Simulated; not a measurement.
# AlTeNi2, r2SCAN: a self-consistent calculation at fixed positions

Program: an electronic-structure code (development build), plane waves with its own PAW datasets. The cell is a known structure type with other elements put in, then strained and with its atoms displaced. It was generated, and needn't be a real material.

## Input

Lengths are in Å, energies in eV and positions fractional. Keys for the starting density, mixing and convergence are left out.

```yaml
crystal:
  lattice:
    - [-0.051296, 3.188394, 3.266511]
    - [3.199604, -0.017306, 3.232521]
    - [3.23947, 3.194271, -0.057172]
  atoms:
    - { symbol: Al, position: [0.940903, 0.044899, 0.033587] }
    - { symbol: Te, position: [0.497978, 0.438814, 0.529024] }
    - { symbol: Ni, position: [0.21911, 0.263034, 0.308346] }
    - { symbol: Ni, position: [0.728641, 0.871996, 0.653663] }
kpoints:
  mp_grid: { grid: [5, 5, 5], shift: [0.5, 0.5, 0.5] }
magnetization:
  spin_polarized: false
scf:
  occupations: { method: fermi_dirac }
  lower_state_search: "off"
hamiltonian:
  pseudopotentials: { kind: paw }
  xc: r2scan
basis:
  ecutwfc: 500
```

## Result

- Free energy: -19224.1270 eV per cell, -4806.0317 eV per atom (its zero depends on the PAW datasets)
- Energy extrapolated to zero smearing: -19224.0864 eV per cell
- Valence electrons: 55
- k-points at the start of the run: 63
- Spin: not polarised

Electrons near each atom are the smooth valence density's integral over a sphere (radii in Å: Al 1.40, Te 1.40, Ni 1.38). The spheres may overlap, only waves up to 11 Å⁻¹ are summed, and the values aren't ionic charges.

| Atom | Electrons |
|---|---|
| Al 1 | 1.97 |
| Te 2 | 14.38 |
| Ni 3 | 17.51 |
| Ni 4 | 17.90 |

Long-wave Fourier components of the smooth valence density, as its integral over the cell times exp(-iG·r), in electrons:

| h k l | d, Å | Re | Im |
|---|---|---|---|
| 0 0 1 | 3.781 | -23.9 | 0.09 |
| 1 0 0 | 3.772 | -9.27 | 0.36 |
| 0 1 0 | 3.721 | -0.07 | -8.52 |
| 1 1 1 | 3.694 | -6.40 | -2.90 |
| 1 1 0 | 3.277 | -15.6 | 10.9 |
| 0 1 1 | 3.244 | -16.4 | 10.2 |
| 1 0 1 | 3.200 | -13.9 | -8.70 |
| 1 0 -1 | 2.338 | 27.6 | 2.31 |
| 0 1 -1 | 2.298 | 19.3 | -4.39 |
| 1 -1 0 | 2.282 | 24.9 | 9.82 |
| 2 1 1 | 2.281 | 30.0 | 2.10 |
| 1 1 2 | 2.274 | 26.0 | -0.19 |
| 1 2 1 | 2.274 | 24.8 | -8.26 |
| 1 1 -1 | 1.989 | 9.59 | -9.21 |

This state isn't known to be the ground state.
